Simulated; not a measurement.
# Ag2, r2SCAN: a self-consistent calculation at fixed positions

Program: an electronic-structure code (development build), plane waves with its own PAW datasets. The cell matches entry 1509145 of the Crystallography Open Database, at 0.998 times its volume per atom.

## Input

Lengths are in Å, energies in eV and positions fractional. Keys for the starting density, mixing and convergence are left out.

```yaml
crystal:
  lattice:
    - [2.92804852, 0.0, 0.0]
    - [-1.46402426, 2.53575997, 0.0]
    - [0.0, 0.0, 4.78680969]
  atoms:
    - { symbol: Ag, position: [0.3333, 0.6667, 0.25] }
    - { symbol: Ag, position: [0.6666, 0.3333, 0.75] }
kpoints:
  mp_grid: { grid: [7, 7, 4], shift: [0.0, 0.0, 0.0] }
magnetization:
  spin_polarized: false
scf:
  occupations: { method: fermi_dirac }
hamiltonian:
  pseudopotentials: { kind: paw }
  xc: r2scan
basis:
  ecutwfc: 500
```

## Result

- Free energy: -15207.9126 eV per cell, -7603.9563 eV per atom (its zero depends on the PAW datasets)
- Energy extrapolated to zero smearing: -15207.9038 eV per cell
- Valence electrons: 38
- k-points at the start of the run: 48
- Spin: not polarised

Electrons near each atom are the smooth valence density's integral over a sphere (radii in Å: Ag 1.40). The spheres may overlap, only waves up to 11 Å⁻¹ are summed, and the values aren't ionic charges.

| Atom | Electrons |
|---|---|
| Ag 1 | 18.08 |
| Ag 2 | 18.08 |

Long-wave Fourier components of the smooth valence density, as its integral over the cell times exp(-iG·r), in electrons:

| h k l | d, Å | Re | Im |
|---|---|---|---|
| 1 0 0 | 2.536 | -11.0 | 0.00 |
| 1 -1 0 | 2.536 | -11.0 | 0.00 |
| 0 1 0 | 2.536 | -11.0 | 0.00 |
| 0 0 2 | 2.393 | -20.7 | 0.00 |
| 1 0 1 | 2.241 | -16.7 | -0.01 |
| 1 0 -1 | 2.241 | 16.7 | 0.01 |
| 1 -1 1 | 2.241 | 16.7 | 0.01 |
| 1 -1 -1 | 2.241 | -16.7 | -0.01 |
| 0 1 1 | 2.241 | 16.7 | 0.00 |
| 0 1 -1 | 2.241 | -16.7 | 0.00 |
| 1 0 2 | 1.740 | 6.78 | 0.00 |
| 1 0 -2 | 1.740 | 6.78 | 0.00 |
| 1 -1 2 | 1.740 | 6.78 | 0.00 |
| 1 -1 -2 | 1.740 | 6.78 | 0.00 |

This state isn't known to be the ground state.
